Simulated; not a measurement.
# Rh3LaB, revPBE: a self-consistent calculation at fixed positions

Program: an electronic-structure code (development build), plane waves with its own PAW datasets. The cell is strained, with displaced atoms. It was generated, and needn't be a real material.

## Input

Lengths are in Å, energies in eV and positions fractional. Keys for the starting density, mixing and convergence are left out.

```yaml
crystal:
  lattice:
    - [4.279178, 0.054665, 0.03457]
    - [0.054665, 4.23874, -0.010045]
    - [0.03457, -0.010045, 4.212379]
  atoms:
    - { symbol: Rh, position: [0.02545, 0.518825, 0.476785] }
    - { symbol: Rh, position: [0.500493, 0.996836, 0.520047] }
    - { symbol: Rh, position: [0.519401, 0.491708, 0.001662] }
    - { symbol: La, position: [0.947238, 0.977896, 0.002016] }
    - { symbol: B, position: [0.488076, 0.509826, 0.531142] }
kpoints:
  mp_grid: { grid: [4, 4, 4], shift: [0.5, 0.0, 0.5] }
magnetization:
  spin_polarized: false
scf:
  occupations: { method: fermi_dirac }
  lower_state_search: "off"
hamiltonian:
  pseudopotentials: { kind: paw }
  xc: revpbe
basis:
  ecutwfc: 420
```

## Result

- Free energy: -25641.1172 eV per cell, -5128.2234 eV per atom (its zero depends on the PAW datasets)
- Energy extrapolated to zero smearing: -25641.0588 eV per cell
- Valence electrons: 65
- k-points at the start of the run: 32
- Spin: not polarised

Electrons near each atom are the smooth valence density's integral over a sphere (radii in Å: Rh 1.40, La 1.40, B 1.15). The spheres may overlap, only waves up to 11 Å⁻¹ are summed, and the values aren't ionic charges.

| Atom | Electrons |
|---|---|
| Rh 1 | 16.47 |
| Rh 2 | 16.48 |
| Rh 3 | 16.52 |
| La 4 | 8.47 |
| B 5 | 3.39 |

Long-wave Fourier components of the smooth valence density, as its integral over the cell times exp(-iG·r), in electrons:

| h k l | d, Å | Re | Im |
|---|---|---|---|
| 1 0 0 | 4.278 | -9.36 | 1.49 |
| 0 1 0 | 4.238 | -8.87 | 2.18 |
| 0 0 1 | 4.212 | -8.64 | -0.08 |
| 1 1 0 | 3.050 | -5.42 | 3.99 |
| 1 0 1 | 3.026 | -5.59 | 1.32 |
| 0 1 -1 | 2.995 | -5.68 | -4.23 |
| 0 1 1 | 2.980 | -5.39 | 1.10 |
| 1 0 -1 | 2.977 | -5.18 | 7.48 |
| 1 -1 0 | 2.973 | -5.61 | -0.17 |
| 1 1 1 | 2.480 | 28.0 | -1.51 |
| 1 1 -1 | 2.461 | 27.0 | -1.93 |
| 1 -1 1 | 2.446 | 27.6 | -1.50 |
| 1 -1 -1 | 2.412 | 27.1 | -1.98 |
| 2 0 0 | 2.139 | 23.5 | -2.98 |

This state isn't known to be the ground state.
